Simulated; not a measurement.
# As2Te2Zr2, r2SCAN: a self-consistent calculation at fixed positions

Program: an electronic-structure code (development build), plane waves with its own PAW datasets. The cell is a known structure type with other elements put in, at an estimated volume. It was generated, and needn't be a real material.

## Input

Lengths are in Å, energies in eV and positions fractional. Keys for the starting density, mixing and convergence are left out.

```yaml
crystal:
  lattice:
    - [0.0, 4.00526, 0.0]
    - [4.00526, 0.0, 0.0]
    - [2.00263, 2.00263, -8.316288]
  atoms:
    - { symbol: As, position: [0.5, 0.0, 0.0] }
    - { symbol: As, position: [0.0, 0.5, 0.0] }
    - { symbol: Te, position: [0.3095, 0.3095, 0.381] }
    - { symbol: Te, position: [0.6905, 0.6905, 0.619] }
    - { symbol: Zr, position: [0.1145, 0.1145, 0.771] }
    - { symbol: Zr, position: [0.8855, 0.8855, 0.229] }
kpoints:
  mp_grid: { grid: [5, 5, 2], shift: [0.5, 0.5, 0.0] }
magnetization:
  spin_polarized: false
scf:
  occupations: { method: fermi_dirac, width: 0.1062 }
  lower_state_search: "off"
hamiltonian:
  pseudopotentials: { kind: paw }
  xc: r2scan
basis:
  ecutwfc: 500
```

## Result

- Free energy: -32113.8381 eV per cell, -5352.3064 eV per atom (its zero depends on the PAW datasets)
- Energy extrapolated to zero smearing: -32113.7799 eV per cell
- Valence electrons: 86
- k-points at the start of the run: 18
- Spin: not polarised

Electrons near each atom are the smooth valence density's integral over a sphere (radii in Å: As 1.40, Te 1.40, Zr 1.40). The spheres may overlap, only waves up to 11 Å⁻¹ are summed, and the values aren't ionic charges.

| Atom | Electrons |
|---|---|
| As 1 | 14.24 |
| As 2 | 14.24 |
| Te 3 | 14.22 |
| Te 4 | 14.22 |
| Zr 5 | 9.94 |
| Zr 6 | 9.94 |

Long-wave Fourier components of the smooth valence density, as its integral over the cell times exp(-iG·r), in electrons:

| h k l | d, Å | Re | Im |
|---|---|---|---|
| 0 0 1 | 8.316 | 9.41 | 0.00 |
| 0 0 2 | 4.158 | 10.4 | 0.00 |
| 0 1 0 | 3.894 | 3.03 | 0.00 |
| 0 1 1 | 3.894 | 3.02 | 0.00 |
| 1 0 0 | 3.894 | 3.03 | 0.00 |
| 1 0 1 | 3.894 | 3.02 | 0.00 |
| 0 1 2 | 3.247 | 11.1 | 0.00 |
| 0 1 -1 | 3.247 | 11.1 | 0.00 |
| 1 0 2 | 3.247 | 11.1 | 0.00 |
| 1 0 -1 | 3.247 | 11.1 | 0.00 |
| 1 1 1 | 2.832 | 9.33 | 0.00 |
| 1 -1 0 | 2.832 | 9.33 | 0.00 |
| 0 0 3 | 2.772 | 25.7 | 0.00 |
| 1 1 0 | 2.681 | -29.7 | 0.00 |

This state isn't known to be the ground state.
